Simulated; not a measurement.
# SbBi2Mg, PBE: a self-consistent calculation at fixed positions

Program: an electronic-structure code (development build), plane waves with its own PAW datasets. The cell is a known structure type with other elements put in, then strained and with its atoms displaced. It was generated, and needn't be a real material.

## Input

Lengths are in Å, energies in eV and positions fractional. Keys for the starting density, mixing and convergence are left out.

```yaml
crystal:
  lattice:
    - [-0.003565, 3.582393, 3.544103]
    - [3.593365, 0.024535, 3.516002]
    - [3.620927, 3.581854, -0.003027]
  atoms:
    - { symbol: Sb, position: [0.491531, 0.480424, 0.531418] }
    - { symbol: Bi, position: [0.221355, 0.232344, 0.224575] }
    - { symbol: Bi, position: [0.766589, 0.689844, 0.818299] }
    - { symbol: Mg, position: [0.958002, 0.913675, 0.044429] }
kpoints:
  mp_grid: { grid: [4, 5, 4], shift: [0.5, 0.0, 0.5] }
magnetization:
  spin_polarized: false
scf:
  occupations: { method: fermi_dirac, width: 0.0706 }
  lower_state_search: "off"
hamiltonian:
  pseudopotentials: { kind: paw }
  xc: pbe
basis:
  ecutwfc: 420
```

## Result

- Free energy: -33199.0768 eV per cell, -8299.7692 eV per atom (its zero depends on the PAW datasets)
- Energy extrapolated to zero smearing: -33199.0622 eV per cell
- Valence electrons: 55
- k-points at the start of the run: 40
- Spin: not polarised

Electrons near each atom are the smooth valence density's integral over a sphere (radii in Å: Sb 1.40, Bi 1.40, Mg 1.40). The spheres may overlap, only waves up to 11 Å⁻¹ are summed, and the values aren't ionic charges.

| Atom | Electrons |
|---|---|
| Sb 1 | 13.20 |
| Bi 2 | 13.02 |
| Bi 3 | 13.02 |
| Mg 4 | 9.08 |

Long-wave Fourier components of the smooth valence density, as its integral over the cell times exp(-iG·r), in electrons:

| h k l | d, Å | Re | Im |
|---|---|---|---|
| 1 0 0 | 4.135 | -0.31 | 1.63 |
| 0 0 1 | 4.133 | 2.89 | -0.87 |
| 1 1 1 | 4.129 | -10.2 | 3.37 |
| 0 1 0 | 4.091 | -6.70 | 2.13 |
| 0 1 1 | 3.609 | -0.96 | -0.78 |
| 1 0 1 | 3.570 | 0.78 | 0.08 |
| 1 1 0 | 3.531 | -2.68 | 2.10 |
| 1 1 2 | 2.546 | 24.4 | 0.11 |
| 1 0 -1 | 2.535 | 25.5 | 7.47 |
| 1 -1 0 | 2.529 | 25.8 | -4.85 |
| 2 1 1 | 2.519 | 23.3 | 6.98 |
| 1 2 1 | 2.513 | 22.0 | 11.2 |
| 0 1 -1 | 2.502 | 22.2 | 11.4 |
| 0 1 2 | 2.178 | -4.62 | 1.77 |

This state isn't known to be the ground state.
